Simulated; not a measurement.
# Ta4Ni2, a composed functional: a self-consistent calculation at fixed positions

Program: an electronic-structure code (development build), plane waves with its own PAW datasets. The cell is strained, with displaced atoms. It was generated, and needn't be a real material.

## Input

Lengths are in Å, energies in eV and positions fractional. Keys for the starting density, mixing and convergence are left out.

```yaml
crystal:
  lattice:
    - [0.001946, -0.002359, 4.993532]
    - [3.180747, -3.179455, 2.499512]
    - [3.181958, 3.182612, -2.49703]
  atoms:
    - { symbol: Ta, position: [0.65674, 0.526614, 0.82684] }
    - { symbol: Ta, position: [0.19474, 0.137702, 0.541764] }
    - { symbol: Ta, position: [0.335774, 0.538995, 0.185205] }
    - { symbol: Ta, position: [0.81812, 0.873872, 0.517765] }
    - { symbol: Ni, position: [0.246618, 0.978124, 0.977636] }
    - { symbol: Ni, position: [0.807185, 0.008152, 0.025707] }
kpoints:
  mp_grid: { grid: [5, 4, 4], shift: [0.5, 0.0, 0.0] }
magnetization:
  spin_polarized: false
scf:
  occupations: { method: gaussian, width: 0.0216 }
  lower_state_search: "off"
hamiltonian:
  pseudopotentials: { kind: paw }
  xc: { exchange: rpw86, correlation: pbe }
basis:
  ecutwfc: 420
```

## Result

- Free energy: -51752.2773 eV per cell, -8625.3796 eV per atom (its zero depends on the PAW datasets)
- Energy extrapolated to zero smearing: -51752.2764 eV per cell
- Valence electrons: 88
- k-points at the start of the run: 42
- Spin: not polarised

Electrons near each atom are the smooth valence density's integral over a sphere (radii in Å: Ta 1.40, Ni 1.38). The spheres may overlap, only waves up to 11 Å⁻¹ are summed, and the values aren't ionic charges.

| Atom | Electrons |
|---|---|
| Ta 1 | 11.13 |
| Ta 2 | 11.22 |
| Ta 3 | 11.12 |
| Ta 4 | 11.20 |
| Ni 5 | 18.31 |
| Ni 6 | 18.18 |

Long-wave Fourier components of the smooth valence density, as its integral over the cell times exp(-iG·r), in electrons:

| h k l | d, Å | Re | Im |
|---|---|---|---|
| 0 0 1 | 4.500 | 20.8 | 2.86 |
| 0 1 0 | 4.496 | 25.6 | 4.74 |
| 1 1 0 | 3.930 | 10.7 | -2.29 |
| 1 1 -1 | 3.929 | 1.63 | 1.47 |
| 1 0 -1 | 3.927 | 2.73 | -0.72 |
| 1 0 0 | 3.926 | 3.01 | -1.44 |
| 0 1 1 | 3.181 | 13.3 | 4.17 |
| 0 1 -1 | 3.180 | 11.4 | 1.06 |
| 2 1 -1 | 2.497 | -2.36 | 6.05 |
| 1 1 1 | 2.473 | 24.5 | -4.84 |
| 1 1 -2 | 2.473 | -13.0 | 0.30 |
| 1 2 0 | 2.473 | -5.92 | 2.61 |
| 1 0 -2 | 2.473 | 11.9 | 3.07 |
| 1 2 -1 | 2.472 | 19.1 | -1.29 |

This state isn't known to be the ground state.
